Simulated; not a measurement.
# NbO8Tb2, r2SCAN: a self-consistent calculation at fixed positions

Program: an electronic-structure code (development build), plane waves with its own PAW datasets. The cell is a crystal's, with a point defect. It was generated, and needn't be a real material.

## Input

Lengths are in Å, energies in eV and positions fractional. Keys for the starting density, mixing and convergence are left out.

```yaml
crystal:
  lattice:
    - [3.685207, 5.772101, 0.086004]
    - [3.716447, -5.792134, -0.035898]
    - [3.469068, -0.051816, -3.985576]
  atoms:
    - { symbol: Nb, position: [0.900699, 0.105136, 0.254853] }
    - { symbol: O, position: [0.789412, 0.736795, 0.201535] }
    - { symbol: O, position: [0.271279, 0.210985, 0.268673] }
    - { symbol: O, position: [0.205669, 0.26908, 0.803838] }
    - { symbol: O, position: [0.72645, 0.799009, 0.713463] }
    - { symbol: O, position: [0.067472, 0.646966, 0.643667] }
    - { symbol: O, position: [0.348848, 0.93684, 0.851287] }
    - { symbol: O, position: [0.962794, 0.379839, 0.333958] }
    - { symbol: O, position: [0.637859, 0.054706, 0.157242] }
    - { symbol: Tb, position: [0.645347, 0.368584, 0.74494] }
    - { symbol: Tb, position: [0.370061, 0.640698, 0.22628] }
kpoints:
  mp_grid: { grid: [4, 4, 5], shift: [0.5, 0.0, 0.5] }
magnetization:
  spin_polarized: false
scf:
  occupations: { method: fermi_dirac }
  lower_state_search: standard
hamiltonian:
  pseudopotentials: { kind: paw }
  xc: r2scan
basis:
  ecutwfc: 500
```

## Result

- Free energy: -29012.5734 eV per cell, -2637.5067 eV per atom (its zero depends on the PAW datasets)
- Energy extrapolated to zero smearing: -29012.2815 eV per cell
- Valence electrons: 99
- k-points at the start of the run: 40
- Spin: not polarised

Electrons near each atom are the smooth valence density's integral over a sphere (radii in Å: Nb 1.40, O 0.95, Tb 1.40). The spheres may overlap, only waves up to 11 Å⁻¹ are summed, and the values aren't ionic charges.

| Atom | Electrons |
|---|---|
| Nb 1 | 11.48 |
| O 2 | 5.37 |
| O 3 | 5.40 |
| O 4 | 5.52 |
| O 5 | 5.58 |
| O 6 | 5.32 |
| O 7 | 5.34 |
| O 8 | 5.66 |
| O 9 | 5.64 |
| Tb 10 | 16.52 |
| Tb 11 | 16.59 |

Long-wave Fourier components of the smooth valence density, as its integral over the cell times exp(-iG·r), in electrons:

| h k l | d, Å | Re | Im |
|---|---|---|---|
| 1 -1 0 | 5.781 | -0.58 | 10.6 |
| 1 0 0 | 5.071 | -6.87 | 5.37 |
| 0 1 0 | 5.032 | -7.41 | -4.49 |
| 0 1 1 | 4.826 | 14.3 | -6.43 |
| 1 0 1 | 4.758 | -17.6 | -9.22 |
| 0 0 1 | 4.008 | 2.93 | -9.03 |
| 1 1 1 | 3.693 | 0.92 | -6.80 |
| 1 -1 -1 | 3.327 | -31.0 | 4.13 |
| 1 -1 1 | 3.262 | 32.7 | -0.29 |
| 2 -1 0 | 3.192 | 10.6 | 6.28 |
| 1 -2 0 | 3.163 | 12.3 | 7.06 |
| 1 -2 -1 | 3.138 | 5.83 | -3.51 |
| 0 2 1 | 3.122 | -31.4 | -3.00 |
| 2 0 1 | 3.103 | 27.2 | -2.94 |

This state isn't known to be the ground state.
